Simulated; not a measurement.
# Ge2Tl2Ti2, r2SCAN: a self-consistent calculation at fixed positions

Program: an electronic-structure code (development build), plane waves with its own PAW datasets. The cell is a known structure type with other elements put in, then strained and with its atoms displaced. It was generated, and needn't be a real material.

## Input

Lengths are in Å, energies in eV and positions fractional. Keys for the starting density, mixing and convergence are left out.

```yaml
crystal:
  lattice:
    - [-0.027442, 4.124244, 0.017542]
    - [4.034488, -0.027442, -0.005319]
    - [2.013593, 2.015188, -7.659191]
  atoms:
    - { symbol: Ge, position: [0.213184, 0.213461, 0.730362] }
    - { symbol: Ge, position: [0.88572, 0.838662, 0.249363] }
    - { symbol: Tl, position: [0.372926, 0.368077, 0.317485] }
    - { symbol: Tl, position: [0.665314, 0.657602, 0.644325] }
    - { symbol: Ti, position: [0.486923, 0.011628, 0.982742] }
    - { symbol: Ti, position: [0.050376, 0.472738, 0.007619] }
kpoints:
  mp_grid: { grid: [5, 5, 3], shift: [0.0, 0.5, 0.5] }
magnetization:
  spin_polarized: false
scf:
  occupations: { method: gaussian, width: 0.0726 }
  lower_state_search: "off"
hamiltonian:
  pseudopotentials: { kind: paw }
  xc: r2scan
basis:
  ecutwfc: 500
```

## Result

- Free energy: -36530.0903 eV per cell, -6088.3484 eV per atom (its zero depends on the PAW datasets)
- Energy extrapolated to zero smearing: -36530.0848 eV per cell
- Valence electrons: 78
- k-points at the start of the run: 38
- Spin: not polarised

Electrons near each atom are the smooth valence density's integral over a sphere (radii in Å: Ge 1.40, Tl 1.40, Ti 1.40). The spheres may overlap, only waves up to 11 Å⁻¹ are summed, and the values aren't ionic charges.

| Atom | Electrons |
|---|---|
| Ge 1 | 13.11 |
| Ge 2 | 13.01 |
| Tl 3 | 11.38 |
| Tl 4 | 11.39 |
| Ti 5 | 10.85 |
| Ti 6 | 10.85 |

Long-wave Fourier components of the smooth valence density, as its integral over the cell times exp(-iG·r), in electrons:

| h k l | d, Å | Re | Im |
|---|---|---|---|
| 0 0 1 | 7.665 | 8.31 | -0.87 |
| 1 0 0 | 3.991 | -0.14 | -5.76 |
| 1 0 1 | 3.974 | 10.9 | -9.37 |
| 0 1 1 | 3.904 | 13.5 | -3.01 |
| 0 1 0 | 3.899 | -2.23 | -2.70 |
| 0 0 2 | 3.833 | -12.2 | -3.65 |
| 1 0 -1 | 3.223 | -2.57 | 1.08 |
| 1 0 2 | 3.196 | 2.04 | -1.45 |
| 0 1 2 | 3.170 | 4.40 | 3.14 |
| 0 1 -1 | 3.163 | -4.11 | -1.72 |
| 1 -1 0 | 2.903 | 18.9 | -1.10 |
| 1 1 1 | 2.865 | 13.4 | -6.89 |
| 1 -1 -1 | 2.722 | -17.4 | 3.17 |
| 1 -1 1 | 2.708 | -22.0 | 1.43 |

This state isn't known to be the ground state.
